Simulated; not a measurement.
# Al2O4H2, a composed functional: a self-consistent calculation at fixed positions

Program: an electronic-structure code (development build), plane waves with its own PAW datasets. The cell matches entry 1544547 of the Crystallography Open Database, at 0.994 times its volume per atom.

## Input

Lengths are in Å, energies in eV and positions fractional. Keys for the starting density, mixing and convergence are left out.

```yaml
crystal:
  lattice:
    - [4.703664, 0.0, 0.0]
    - [0.0, 4.216277, 0.0]
    - [0.0, 0.0, 2.826738]
  atoms:
    - { symbol: Al, position: [0.0, 0.2749, 0.0] }
    - { symbol: Al, position: [0.5, 0.7251, 0.5] }
    - { symbol: O, position: [0.344, 0.4987, 0.0] }
    - { symbol: O, position: [0.844, 0.5013, 0.5] }
    - { symbol: O, position: [0.647, 0.9992, 0.0] }
    - { symbol: O, position: [0.147, 0.0008, 0.5] }
    - { symbol: H, position: [0.5166, 0.1998, 0.0] }
    - { symbol: H, position: [0.0166, 0.8002, 0.5] }
kpoints:
  mp_grid: { grid: [2, 3, 4], shift: [0, 0, 0] }
magnetization:
  spin_polarized: false
scf:
  occupations: { method: fermi_dirac }
hamiltonian:
  pseudopotentials: { kind: paw }
  xc: { preset: r2scan0, exx: 0.256 }
basis:
  ecutwfc: 500
```

## Result

The hybrid ran on the mesh above. Its free energy and density were then corrected to a 4×4×6 mesh, by adding the change that an r2SCAN run showed between the two meshes.

- Free energy: -3394.6559 eV per cell, -424.3320 eV per atom (its zero depends on the PAW datasets)
- Valence electrons: 32
- k-points at the start of the run: 12
- Spin: not polarised

Electrons near each atom are the smooth valence density's integral over a sphere (radii in Å: Al 1.40, O 0.95, H 0.66). The spheres may overlap, only waves up to 11 Å⁻¹ are summed, and the values aren't ionic charges.

| Atom | Electrons |
|---|---|
| Al 1 | 3.77 |
| Al 2 | 3.77 |
| O 3 | 5.96 |
| O 4 | 5.96 |
| O 5 | 6.00 |
| O 6 | 6.00 |
| H 7 | 0.93 |
| H 8 | 0.93 |

Long-wave Fourier components of the smooth valence density, as its integral over the cell times exp(-iG·r), in electrons:

| h k l | d, Å | Re | Im |
|---|---|---|---|
| 0 1 0 | 4.216 | -0.06 | 0.00 |
| 1 1 0 | 3.140 | 0.03 | -0.02 |
| 1 -1 0 | 3.140 | -0.03 | 0.02 |
| 1 0 1 | 2.423 | -9.62 | -0.26 |
| 1 0 -1 | 2.423 | -9.62 | -0.26 |
| 2 0 0 | 2.352 | -4.00 | -0.41 |
| 0 1 1 | 2.348 | 0.00 | -0.86 |
| 0 1 -1 | 2.348 | 0.00 | -0.86 |
| 0 2 0 | 2.108 | 12.9 | 0.00 |
| 1 1 1 | 2.101 | -0.51 | 10.8 |
| 1 1 -1 | 2.101 | -0.51 | 10.8 |
| 1 -1 1 | 2.101 | -0.51 | 10.8 |
| 1 -1 -1 | 2.101 | -0.51 | 10.8 |
| 2 1 0 | 2.054 | 0.90 | -12.2 |

This state isn't known to be the ground state.
